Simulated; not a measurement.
# Cu2Te2Na2, a composed functional: a self-consistent calculation at fixed positions

Program: an electronic-structure code (development build), plane waves with its own PAW datasets. The cell is a crystal's, with a point defect. It was generated, and needn't be a real material.

## Input

Lengths are in Å, energies in eV and positions fractional. Keys for the starting density, mixing and convergence are left out.

```yaml
crystal:
  lattice:
    - [4.517081, 0.015339, 0.006736]
    - [0.015339, 4.441721, -0.078092]
    - [0.010935, -0.126766, 7.07104]
  atoms:
    - { symbol: Cu, position: [0.756321, 0.296981, 0.500243], spin: 1.0 }
    - { symbol: Cu, position: [0.227329, 0.767723, 0.514625], spin: 1.0 }
    - { symbol: Te, position: [0.265473, 0.263227, 0.165919], spin: 0.0 }
    - { symbol: Na, position: [0.669525, 0.791897, 0.845233], spin: 0.0 }
    - { symbol: Te, position: [0.245212, 0.247596, 0.769465], spin: 0.0 }
    - { symbol: Na, position: [0.746019, 0.668013, 0.267599], spin: 0.0 }
kpoints:
  mp_grid: { grid: [2, 2, 2], shift: [0, 0, 0] }
magnetization:
  spin_polarized: true
scf:
  occupations: { method: fermi_dirac }
hamiltonian:
  pseudopotentials: { kind: paw }
  xc:
    exchange: pbe
    correlation: pbe
    exx: { coeff: 0.173, omega: 0.196 }
basis:
  ecutwfc: 420
```

## Result

The hybrid ran on the mesh above. Its free energy and density were then corrected to a 4×4×3 mesh, by adding the change that a PBE run showed between the two meshes.

- Free energy: -30187.8902 eV per cell, -5031.3150 eV per atom (its zero depends on the PAW datasets)
- Valence electrons: 88
- k-points at the start of the run: 8
- Spin: collinear, with every site's spin moment under 0.01 μB

Electrons near each atom are the smooth valence density's integral over a sphere (radii in Å: Cu 1.40, Te 1.40, Na 1.40). The spheres may overlap, only waves up to 11 Å⁻¹ are summed, and the values aren't ionic charges.

| Atom | Electrons |
|---|---|
| Cu 1 | 18.17 |
| Cu 2 | 18.18 |
| Te 3 | 14.12 |
| Na 4 | 8.27 |
| Te 5 | 14.14 |
| Na 6 | 8.44 |

Long-wave Fourier components of the smooth valence density, as the integral over the cell of the density times exp(-iG·r), in electrons:

| h k l | d, Å | Re | Im |
|---|---|---|---|
| 0 0 1 | 7.068 | -23.3 | 2.08 |
| 1 0 0 | 4.517 | -1.67 | -10.3 |
| 0 1 0 | 4.439 | -5.63 | -9.96 |
| 0 1 -1 | 3.821 | 3.42 | -10.7 |
| 1 0 1 | 3.812 | -0.53 | -5.84 |
| 1 0 -1 | 3.800 | -10.2 | -3.35 |
| 0 1 1 | 3.701 | 4.36 | 1.87 |
| 0 0 2 | 3.534 | 5.59 | -1.59 |
| 1 1 0 | 3.177 | -2.70 | -8.30 |
| 1 -1 0 | 3.155 | 1.37 | -6.03 |
| 1 1 -1 | 2.923 | -36.2 | 4.24 |
| 1 -1 1 | 2.911 | 28.7 | 8.18 |
| 1 1 1 | 2.873 | -36.5 | 4.89 |
| 1 -1 -1 | 2.852 | 41.7 | 12.0 |

This state isn't known to be the ground state.
